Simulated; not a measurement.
# Li4Zn2S8, a composed functional: a self-consistent calculation at fixed positions

Program: an electronic-structure code (development build), plane waves with its own PAW datasets. The cell is a known structure type with other elements put in, then strained and with its atoms displaced. It was generated, and needn't be a real material.

## Input

Lengths are in Å, energies in eV and positions fractional. Keys for the starting density, mixing and convergence are left out.

```yaml
crystal:
  lattice:
    - [-0.043374, 5.165683, 5.154576]
    - [5.183833, 0.028211, 5.08299]
    - [5.23976, 5.150024, -0.027715]
  atoms:
    - { symbol: Li, position: [0.628636, 0.628266, 0.618267] }
    - { symbol: Li, position: [0.125357, 0.6288, 0.621381] }
    - { symbol: Li, position: [0.618161, 0.622384, 0.139061] }
    - { symbol: Li, position: [0.62168, 0.12436, 0.62695] }
    - { symbol: Zn, position: [0.004917, 0.995096, 2.6e-05] }
    - { symbol: Zn, position: [0.245597, 0.251347, 0.248212] }
    - { symbol: S, position: [0.380935, 0.373277, 0.379198] }
    - { symbol: S, position: [0.384084, 0.860974, 0.877048] }
    - { symbol: S, position: [0.3853, 0.374392, 0.870275] }
    - { symbol: S, position: [0.873224, 0.383675, 0.867408] }
    - { symbol: S, position: [0.868035, 0.36761, 0.378641] }
    - { symbol: S, position: [0.87397, 0.869572, 0.871433] }
    - { symbol: S, position: [0.380133, 0.864328, 0.376464] }
    - { symbol: S, position: [0.87977, 0.874119, 0.371419] }
kpoints:
  mp_grid: { grid: [3, 3, 3], shift: [0.0, 0.5, 0.0] }
magnetization:
  spin_polarized: false
scf:
  occupations: { method: fermi_dirac }
  lower_state_search: "off"
hamiltonian:
  pseudopotentials: { kind: paw }
  xc:
    exchange: { pbe: { weight: 1.0, kappa: 0.666, mu: 0.2129 } }
    correlation: pbe
basis:
  ecutwfc: 420
```

## Result

- Free energy: -14644.4862 eV per cell, -1046.0347 eV per atom (its zero depends on the PAW datasets)
- Energy extrapolated to zero smearing: -14644.2315 eV per cell
- Valence electrons: 84
- k-points at the start of the run: 14
- Spin: not polarised

Electrons near each atom are the smooth valence density's integral over a sphere (radii in Å: Li 1.40, Zn 1.40, S 1.32). The spheres may overlap, only waves up to 11 Å⁻¹ are summed, and the values aren't ionic charges.

| Atom | Electrons |
|---|---|
| Li 1 | 2.83 |
| Li 2 | 2.81 |
| Li 3 | 2.85 |
| Li 4 | 2.83 |
| Zn 5 | 11.62 |
| Zn 6 | 11.58 |
| S 7 | 5.08 |
| S 8 | 5.08 |
| S 9 | 5.09 |
| S 10 | 5.08 |
| S 11 | 5.10 |
| S 12 | 5.08 |
| S 13 | 5.11 |
| S 14 | 5.11 |

Long-wave Fourier components of the smooth valence density, as its integral over the cell times exp(-iG·r), in electrons:

| h k l | d, Å | Re | Im |
|---|---|---|---|
| 1 0 0 | 6.019 | 6.63 | -6.81 |
| 0 0 1 | 5.994 | 6.61 | -7.02 |
| 1 1 1 | 5.953 | 6.28 | 6.65 |
| 0 1 0 | 5.909 | 6.47 | -6.14 |
| 0 1 1 | 5.233 | 0.12 | 0.25 |
| 1 0 1 | 5.144 | -0.21 | -0.70 |
| 1 1 0 | 5.132 | 0.88 | -0.20 |
| 1 0 -1 | 3.700 | 18.5 | -0.29 |
| 1 1 2 | 3.673 | 18.4 | 0.91 |
| 1 -1 0 | 3.663 | 18.4 | -0.26 |
| 2 1 1 | 3.649 | 18.3 | -0.17 |
| 1 2 1 | 3.629 | 18.3 | 0.74 |
| 0 1 -1 | 3.617 | 18.3 | 0.60 |
| 1 -1 -1 | 3.162 | 10.8 | 11.0 |

This state isn't known to be the ground state.
